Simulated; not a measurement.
# InPt, PBE with spin-orbit coupling: a self-consistent calculation at fixed positions

Program: an electronic-structure code (development build), plane waves with its own PAW datasets. The cell is a known structure type with other elements put in, then strained and with its atoms displaced. It was generated, and needn't be a real material.

## Input

Lengths are in Å, energies in eV and positions fractional. Keys for the starting density, mixing and convergence are left out.

```yaml
crystal:
  lattice:
    - [3.29066, -0.011476, -0.02163]
    - [-0.011476, 3.316001, -0.023142]
    - [-0.02163, -0.023142, 3.255215]
  atoms:
    - { symbol: In, position: [0.508334, 0.505078, 0.52864] }
    - { symbol: Pt, position: [0.987212, 0.003323, 0.965078] }
kpoints:
  mp_grid: { grid: [6, 5, 6], shift: [0.0, 0.0, 0.0] }
magnetization:
  noncollinear: true
  spin_orbit: true
scf:
  occupations: { method: fermi_dirac }
hamiltonian:
  pseudopotentials: { kind: paw_fr }
  xc: pbe
basis:
  ecutwfc: 420
```

## Result

- Free energy: -18157.9162 eV per cell, -9078.9581 eV per atom (its zero depends on the PAW datasets)
- Energy extrapolated to zero smearing: -18157.8995 eV per cell
- Valence electrons: 31
- k-points at the start of the run: 92
- Spin: spinor wavefunctions, with every site's spin moment under 0.01 μB

Electrons near each atom are the smooth valence density's integral over a sphere (radii in Å: In 1.40, Pt 1.40). The spheres may overlap, only waves up to 11 Å⁻¹ are summed, and the values aren't ionic charges.

| Atom | Electrons |
|---|---|
| In 1 | 11.61 |
| Pt 2 | 17.01 |

Long-wave Fourier components of the smooth valence density, as its integral over the cell times exp(-iG·r), in electrons:

| h k l | d, Å | Re | Im |
|---|---|---|---|
| 0 1 0 | 3.316 | 3.67 | 0.02 |
| 1 0 0 | 3.290 | 3.62 | 1.39 |
| 0 0 1 | 3.255 | 3.46 | 4.03 |
| 1 -1 0 | 2.344 | 13.9 | 0.71 |
| 0 1 -1 | 2.339 | 13.7 | -1.08 |
| 1 0 -1 | 2.329 | 13.8 | -0.39 |
| 1 1 0 | 2.327 | 13.8 | 0.00 |
| 0 1 1 | 2.306 | 13.4 | 0.38 |
| 1 0 1 | 2.299 | 13.1 | 1.04 |
| 1 1 -1 | 1.911 | 1.34 | -1.36 |
| 1 -1 1 | 1.903 | 1.16 | 2.71 |
| 1 -1 -1 | 1.901 | 1.39 | -1.39 |
| 1 1 1 | 1.876 | 1.24 | 2.69 |
| 0 2 0 | 1.658 | 7.82 | -0.40 |

This state isn't known to be the ground state.
